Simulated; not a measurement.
# Mg2Cu2Ge2, PBE: a self-consistent calculation at fixed positions

Program: an electronic-structure code (development build), plane waves with its own PAW datasets. The cell is a known structure type with other elements put in, then strained and with its atoms displaced. It was generated, and needn't be a real material.

## Input

Lengths are in Å, energies in eV and positions fractional. Keys for the starting density, mixing and convergence are left out.

```yaml
crystal:
  lattice:
    - [3.951595, -0.056212, -0.033129]
    - [-0.056212, 4.069297, 0.023448]
    - [-0.054756, 0.038754, 6.782419]
  atoms:
    - { symbol: Mg, position: [0.960917, 0.519244, 0.141512] }
    - { symbol: Mg, position: [0.497419, 0.101336, 0.847148] }
    - { symbol: Cu, position: [0.967554, 0.050799, 0.023591] }
    - { symbol: Cu, position: [0.451934, 0.580097, 0.960635] }
    - { symbol: Ge, position: [0.987582, 0.528866, 0.715696] }
    - { symbol: Ge, position: [0.433322, 0.928168, 0.248149] }
kpoints:
  mp_grid: { grid: [5, 5, 3], shift: [0.5, 0.5, 0.5] }
magnetization:
  spin_polarized: false
scf:
  occupations: { method: fermi_dirac }
  lower_state_search: "off"
hamiltonian:
  pseudopotentials: { kind: paw }
  xc: pbe
basis:
  ecutwfc: 420
```

## Result

- Free energy: -25683.9344 eV per cell, -4280.6557 eV per atom (its zero depends on the PAW datasets)
- Energy extrapolated to zero smearing: -25683.8961 eV per cell
- Valence electrons: 86
- k-points at the start of the run: 38
- Spin: not polarised

Electrons near each atom are the smooth valence density's integral over a sphere (radii in Å: Mg 1.40, Cu 1.40, Ge 1.40). The spheres may overlap, only waves up to 11 Å⁻¹ are summed, and the values aren't ionic charges.

| Atom | Electrons |
|---|---|
| Mg 1 | 9.72 |
| Mg 2 | 9.71 |
| Cu 3 | 19.05 |
| Cu 4 | 19.10 |
| Ge 5 | 12.78 |
| Ge 6 | 12.92 |

Long-wave Fourier components of the smooth valence density, as its integral over the cell times exp(-iG·r), in electrons:

| h k l | d, Å | Re | Im |
|---|---|---|---|
| 0 0 1 | 6.781 | 43.4 | 1.82 |
| 0 1 0 | 4.068 | -1.23 | 5.84 |
| 1 0 0 | 3.950 | 1.06 | -3.35 |
| 0 1 1 | 3.506 | 7.00 | -14.3 |
| 0 1 -1 | 3.471 | -2.12 | 14.3 |
| 1 0 -1 | 3.438 | 0.58 | -2.52 |
| 0 0 2 | 3.391 | 4.64 | -2.00 |
| 1 0 1 | 3.389 | -3.28 | 1.47 |
| 1 -1 0 | 2.874 | -8.20 | 8.66 |
| 1 1 0 | 2.795 | 0.35 | -7.42 |
| 1 -1 -1 | 2.665 | 13.0 | 11.4 |
| 1 -1 1 | 2.628 | 18.1 | 14.4 |
| 0 1 2 | 2.619 | 2.29 | 3.16 |
| 1 0 -2 | 2.594 | -2.28 | 27.9 |

This state isn't known to be the ground state.
